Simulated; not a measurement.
# Sr2O, a composed functional: a self-consistent calculation at fixed positions

Program: an electronic-structure code (development build), plane waves with its own PAW datasets. The cell is a crystal's, with a point defect. It was generated, and needn't be a real material.

## Input

Lengths are in Å, energies in eV and positions fractional. Keys for the starting density, mixing and convergence are left out.

```yaml
crystal:
  lattice:
    - [-4.910848, 2.523674, 2.439485]
    - [2.48669, -0.022359, 2.524375]
    - [2.444879, 2.483132, 0.019452]
  atoms:
    - { symbol: Sr, position: [0.238876, 0.746931, 0.735244] }
    - { symbol: Sr, position: [0.749017, 0.239308, 0.234283] }
    - { symbol: O, position: [0.492666, 0.519867, 0.525215] }
kpoints:
  mp_grid: { grid: [3, 6, 6], shift: [0.5, 0.5, 0.0] }
magnetization:
  spin_polarized: false
scf:
  occupations: { method: fermi_dirac }
  lower_state_search: "off"
hamiltonian:
  pseudopotentials: { kind: paw }
  xc:
    exchange: { pbe: { weight: 1.0, kappa: 0.822, mu: 0.1364 } }
    correlation: lyp
basis:
  ecutwfc: 420
```

## Result

- Free energy: -7548.1379 eV per cell, -2516.0460 eV per atom (its zero depends on the PAW datasets)
- Energy extrapolated to zero smearing: -7548.1035 eV per cell
- Valence electrons: 26
- k-points at the start of the run: 54
- Spin: not polarised

Electrons near each atom are the smooth valence density's integral over a sphere (radii in Å: Sr 1.40, O 0.95). The spheres may overlap, only waves up to 11 Å⁻¹ are summed, and the values aren't ionic charges.

| Atom | Electrons |
|---|---|
| Sr 1 | 8.25 |
| Sr 2 | 8.24 |
| O 3 | 5.66 |

Long-wave Fourier components of the smooth valence density, as its integral over the cell times exp(-iG·r), in electrons:

| h k l | d, Å | Re | Im |
|---|---|---|---|
| 1 0 0 | 5.714 | -5.05 | -0.24 |
| 0 1 0 | 3.034 | -4.25 | 0.58 |
| 0 0 1 | 2.997 | -4.39 | 0.72 |
| 1 -1 -1 | 2.981 | -4.74 | -1.41 |
| 1 -1 0 | 2.908 | -4.42 | 0.82 |
| 0 1 1 | 2.873 | -4.35 | -2.48 |
| 2 0 0 | 2.857 | -4.15 | -0.24 |
| 1 0 -1 | 2.843 | -4.28 | 1.41 |
| 1 0 1 | 2.499 | 11.3 | 0.51 |
| 1 1 0 | 2.498 | 11.3 | 0.26 |
| 2 -1 -1 | 2.460 | 10.8 | 1.04 |
| 2 -1 0 | 2.299 | -3.97 | -0.79 |
| 1 1 1 | 2.288 | -3.40 | 0.85 |
| 2 0 -1 | 2.251 | -3.72 | -0.86 |

This state isn't known to be the ground state.
